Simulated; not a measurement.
# P4K3Pd2, PBE: a self-consistent calculation at fixed positions

Program: an electronic-structure code (development build), plane waves with its own PAW datasets. The cell is a crystal's, with a point defect. It was generated, and needn't be a real material.

## Input

Lengths are in Å, energies in eV and positions fractional. Keys for the starting density, mixing and convergence are left out.

```yaml
crystal:
  lattice:
    - [6.546045, 0.00712, -0.054998]
    - [3.265237, -7.111783, 0.021143]
    - [0.051061, 0.041299, -6.025189]
  atoms:
    - { symbol: P, position: [0.268072, 0.779172, 0.726542] }
    - { symbol: P, position: [0.690772, 0.252032, 0.274391] }
    - { symbol: P, position: [0.066718, 0.20298, 0.273154] }
    - { symbol: P, position: [0.941223, 0.774452, 0.720947] }
    - { symbol: K, position: [0.435335, 0.173619, 0.755065] }
    - { symbol: K, position: [0.587877, 0.813679, 0.246199] }
    - { symbol: Pd, position: [0.007943, 0.014543, 0.981849] }
    - { symbol: Pd, position: [0.015109, 0.033366, 0.511008] }
    - { symbol: K, position: [0.74451, 0.569055, 0.736849] }
kpoints:
  mp_grid: { grid: [3, 3, 3], shift: [0.5, 0.5, 0.0] }
magnetization:
  spin_polarized: false
scf:
  occupations: { method: fermi_dirac }
  lower_state_search: "off"
hamiltonian:
  pseudopotentials: { kind: paw }
  xc: pbe
basis:
  ecutwfc: 420
```

## Result

- Free energy: -21583.3513 eV per cell, -2398.1501 eV per atom (its zero depends on the PAW datasets)
- Energy extrapolated to zero smearing: -21583.2703 eV per cell
- Valence electrons: 83
- k-points at the start of the run: 14
- Spin: not polarised

Electrons near each atom are the smooth valence density's integral over a sphere (radii in Å: P 1.39, K 1.40, Pd 1.40). The spheres may overlap, only waves up to 11 Å⁻¹ are summed, and the values aren't ionic charges.

| Atom | Electrons |
|---|---|
| P 1 | 4.68 |
| P 2 | 4.30 |
| P 3 | 4.90 |
| P 4 | 4.64 |
| K 5 | 7.81 |
| K 6 | 7.80 |
| Pd 7 | 17.26 |
| Pd 8 | 17.59 |
| K 9 | 8.00 |

Long-wave Fourier components of the smooth valence density, as its integral over the cell times exp(-iG·r), in electrons:

| h k l | d, Å | Re | Im |
|---|---|---|---|
| 0 1 0 | 7.115 | 34.9 | -1.37 |
| 0 0 1 | 6.024 | -2.74 | 10.3 |
| 1 0 0 | 5.951 | 23.9 | 5.60 |
| 1 1 0 | 5.942 | 22.6 | -13.2 |
| 0 1 -1 | 4.629 | 3.79 | 4.00 |
| 0 1 1 | 4.567 | -2.49 | -1.30 |
| 1 0 1 | 4.279 | 2.09 | 2.87 |
| 1 1 1 | 4.251 | -5.46 | 2.73 |
| 1 1 -1 | 4.210 | 4.89 | 2.61 |
| 1 0 -1 | 4.190 | -3.90 | -2.65 |
| 1 -1 0 | 3.844 | 28.3 | -4.89 |
| 1 2 0 | 3.837 | 28.8 | -6.60 |
| 0 2 0 | 3.557 | 12.2 | -12.5 |
| 2 1 0 | 3.273 | 34.3 | -10.6 |

This state isn't known to be the ground state.
